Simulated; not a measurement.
# Sb15, a composed functional: a self-consistent calculation at fixed positions

Program: an electronic-structure code (development build), plane waves with its own PAW datasets. The cell is a slab in vacuum. It was generated, and needn't be a real material.

## Input

Lengths are in Å, energies in eV and positions fractional. Keys for the starting density, mixing and convergence are left out.

```yaml
crystal:
  lattice:
    - [3.331223, 0.0, 0.0]
    - [-0.899396, 3.161863, 0.0]
    - [0.0, 0.0, 56.64118472]
  atoms:
    - { symbol: Sb, position: [0.754858, 0.765113, 0.15006748] }
    - { symbol: Sb, position: [0.310953, 0.263179, 0.19884058] }
    - { symbol: Sb, position: [0.837411, 0.808258, 0.24998807] }
    - { symbol: Sb, position: [0.380121, 0.305519, 0.29983929] }
    - { symbol: Sb, position: [0.934104, 0.830893, 0.34931302] }
    - { symbol: Sb, position: [0.456993, 0.374342, 0.39959422] }
    - { symbol: Sb, position: [0.021254, 0.866404, 0.4506376] }
    - { symbol: Sb, position: [0.531247, 0.391493, 0.49998823] }
    - { symbol: Sb, position: [0.073067, 0.912414, 0.55231884] }
    - { symbol: Sb, position: [0.610683, 0.434573, 0.60060403] }
    - { symbol: Sb, position: [0.16325, 0.943795, 0.65004427] }
    - { symbol: Sb, position: [0.694519, 0.468568, 0.70069661] }
    - { symbol: Sb, position: [0.21646, 0.991951, 0.75134532] }
    - { symbol: Sb, position: [0.772004, 0.531368, 0.80091682] }
    - { symbol: Sb, position: [0.269359, 0.99766, 0.84993252] }
kpoints:
  mp_grid: { grid: [6, 6, 1], shift: [0.0, 0.0, 0.0] }
magnetization:
  spin_polarized: false
scf:
  occupations: { method: fermi_dirac }
  lower_state_search: "off"
hamiltonian:
  pseudopotentials: { kind: paw }
  xc: { exchange: r2scan, correlation: pbesol }
efield:
  axis: 3
  dipole_correction: true
basis:
  ecutwfc: 500
```

## Result

- Free energy: -97617.8687 eV per cell, -6507.8579 eV per atom (its zero depends on the PAW datasets)
- Energy extrapolated to zero smearing: -97617.6888 eV per cell
- Valence electrons: 225
- k-points at the start of the run: 20
- Spin: not polarised

Electrons near each atom are the smooth valence density's integral over a sphere (radii in Å: Sb 1.40). The spheres may overlap, only waves up to 11 Å⁻¹ are summed, and the values aren't ionic charges.

| Atom | Electrons |
|---|---|
| Sb 1 | 12.87 |
| Sb 2 | 12.87 |
| Sb 3 | 12.88 |
| Sb 4 | 12.88 |
| Sb 5 | 12.88 |
| Sb 6 | 12.87 |
| Sb 7 | 12.87 |
| Sb 8 | 12.87 |
| Sb 9 | 12.88 |
| Sb 10 | 12.89 |
| Sb 11 | 12.88 |
| Sb 12 | 12.87 |
| Sb 13 | 12.89 |
| Sb 14 | 12.87 |
| Sb 15 | 12.86 |

Long-wave Fourier components of the smooth valence density, as its integral over the cell times exp(-iG·r), in electrons:

| h k l | d, Å | Re | Im |
|---|---|---|---|
| 0 0 1 | 56.641 | -67.1 | 0.27 |
| 0 0 2 | 28.321 | -48.6 | -0.20 |
| 0 0 3 | 18.880 | -23.1 | 0.45 |
| 0 0 4 | 14.160 | -1.06 | -0.96 |
| 0 0 5 | 11.328 | 15.4 | 0.21 |
| 0 0 6 | 9.440 | 17.7 | 1.56 |
| 0 0 7 | 8.092 | 11.4 | -1.86 |
| 0 0 8 | 7.080 | -0.96 | 0.99 |
| 0 0 9 | 6.293 | -10.2 | -1.55 |
| 0 0 10 | 5.664 | -12.5 | 2.50 |
| 0 0 11 | 5.149 | -7.98 | -1.63 |
| 0 0 12 | 4.720 | 1.58 | 1.22 |
| 0 0 13 | 4.357 | 8.01 | -2.73 |
| 0 0 14 | 4.046 | 12.9 | 2.46 |

This state isn't known to be the ground state.
